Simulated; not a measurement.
# Ag2O2S2La2, a composed functional: a self-consistent calculation at fixed positions

Program: an electronic-structure code (development build), plane waves with its own PAW datasets. The cell is strained, with displaced atoms. It was generated, and needn't be a real material.

## Input

Lengths are in Å, energies in eV and positions fractional. Keys for the starting density, mixing and convergence are left out.

```yaml
crystal:
  lattice:
    - [4.155232, 0.0289, -0.019663]
    - [0.0289, 4.114375, 0.074338]
    - [-0.043884, 0.165911, 9.016014]
  atoms:
    - { symbol: Ag, position: [0.820932, 0.234078, 0.504033] }
    - { symbol: Ag, position: [0.248895, 0.730114, 0.496237] }
    - { symbol: O, position: [0.751881, 0.191537, 0.982894] }
    - { symbol: O, position: [0.266143, 0.735752, 0.987407] }
    - { symbol: S, position: [0.239275, 0.265613, 0.677973] }
    - { symbol: S, position: [0.786302, 0.709188, 0.294619] }
    - { symbol: La, position: [0.239899, 0.20931, 0.117732] }
    - { symbol: La, position: [0.708914, 0.739134, 0.841458] }
kpoints:
  mp_grid: { grid: [4, 5, 2], shift: [0.5, 0.5, 0.5] }
magnetization:
  spin_polarized: false
scf:
  occupations: { method: fermi_dirac }
  lower_state_search: "off"
hamiltonian:
  pseudopotentials: { kind: paw }
  xc: { exchange: r2scan, correlation: pbesol }
basis:
  ecutwfc: 500
```

## Result

- Free energy: -30744.0747 eV per cell, -3843.0093 eV per atom (its zero depends on the PAW datasets)
- Energy extrapolated to zero smearing: -30744.0747 eV per cell
- Valence electrons: 84
- k-points at the start of the run: 20
- Spin: not polarised

Electrons near each atom are the smooth valence density's integral over a sphere (radii in Å: Ag 1.40, O 0.95, S 1.32, La 1.40). The spheres may overlap, only waves up to 11 Å⁻¹ are summed, and the values aren't ionic charges.

| Atom | Electrons |
|---|---|
| Ag 1 | 18.15 |
| Ag 2 | 18.11 |
| O 3 | 5.75 |
| O 4 | 5.76 |
| S 5 | 5.48 |
| S 6 | 5.32 |
| La 7 | 8.19 |
| La 8 | 8.21 |

Long-wave Fourier components of the smooth valence density, as its integral over the cell times exp(-iG·r), in electrons:

| h k l | d, Å | Re | Im |
|---|---|---|---|
| 0 0 1 | 9.011 | -16.0 | 2.34 |
| 0 0 2 | 4.506 | 33.6 | 0.34 |
| 1 0 0 | 4.155 | 6.19 | -1.72 |
| 0 1 0 | 4.112 | 0.79 | 0.40 |
| 0 1 1 | 3.794 | 2.33 | -0.44 |
| 1 0 -1 | 3.787 | -5.43 | 2.78 |
| 1 0 1 | 3.759 | -9.92 | -1.01 |
| 0 1 -1 | 3.690 | 3.58 | 0.44 |
| 0 1 2 | 3.094 | -10.7 | -3.70 |
| 1 0 -2 | 3.070 | 15.6 | -2.54 |
| 1 0 2 | 3.039 | -5.32 | -5.21 |
| 0 0 3 | 3.004 | -18.3 | 1.25 |
| 0 1 -2 | 2.983 | 13.8 | -0.94 |
| 1 1 0 | 2.944 | 20.5 | -3.51 |

This state isn't known to be the ground state.
